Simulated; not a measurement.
# PrO3Co, PBE: a self-consistent calculation at fixed positions

Program: an electronic-structure code (development build), plane waves with its own PAW datasets. The cell matches entry 4124853 of the Crystallography Open Database, at 1.018 times its volume per atom.

## Input

Lengths are in Å, energies in eV and positions fractional. Keys for the starting density, mixing and convergence are left out.

```yaml
crystal:
  lattice:
    - [3.802902, 0.0, 0.0]
    - [0.0, 3.802902, 0.0]
    - [0.0, 0.0, 3.802902]
  atoms:
    - { symbol: Pr, position: [0.0, 0.0, 0.0] }
    - { symbol: O, position: [0.5, 0.5, 0.0] }
    - { symbol: O, position: [0.0, 0.5, 0.5] }
    - { symbol: O, position: [0.5, 0.0, 0.5] }
    - { symbol: Co, position: [0.5, 0.5, 0.5] }
kpoints:
  mp_grid: { grid: [5, 5, 5], shift: [0.5, 0.5, 0.5] }
magnetization:
  spin_polarized: false
scf:
  occupations: { method: fermi_dirac }
  lower_state_search: "off"
hamiltonian:
  pseudopotentials: { kind: paw }
  xc: pbe
basis:
  ecutwfc: 420
```

## Result

- Free energy: -13765.6005 eV per cell, -2753.1201 eV per atom (its zero depends on the PAW datasets)
- Energy extrapolated to zero smearing: -13765.3583 eV per cell
- Valence electrons: 48
- k-points at the start of the run: 10
- Spin: not polarised

Electrons near each atom are the smooth valence density's integral over a sphere (radii in Å: Pr 1.40, O 0.95, Co 1.39). The spheres may overlap, only waves up to 11 Å⁻¹ are summed, and the values aren't ionic charges.

| Atom | Electrons |
|---|---|
| Pr 1 | 10.29 |
| O 2 | 5.68 |
| O 3 | 5.68 |
| O 4 | 5.68 |
| Co 5 | 18.01 |

Long-wave Fourier components of the smooth valence density, as the integral over the cell of the density times exp(-iG·r), in electrons:

| h k l | d, Å | Re | Im |
|---|---|---|---|
| 0 0 1 | 3.803 | -11.5 | 0.00 |
| 0 1 0 | 3.803 | -11.5 | 0.00 |
| 1 0 0 | 3.803 | -11.5 | 0.00 |
| 0 1 1 | 2.689 | 12.3 | 0.00 |
| 0 1 -1 | 2.689 | 12.3 | 0.00 |
| 1 0 1 | 2.689 | 12.3 | 0.00 |
| 1 0 -1 | 2.689 | 12.3 | 0.00 |
| 1 1 0 | 2.689 | 12.3 | 0.00 |
| 1 -1 0 | 2.689 | 12.3 | 0.00 |
| 1 1 1 | 2.196 | 3.01 | 0.00 |
| 1 1 -1 | 2.196 | 3.01 | 0.00 |
| 1 -1 1 | 2.196 | 3.01 | 0.00 |
| 1 -1 -1 | 2.196 | 3.01 | 0.00 |
| 0 0 2 | 1.901 | 19.5 | 0.00 |

This state isn't known to be the ground state. Spin polarisation was switched off, and a magnetic state may lie much lower.
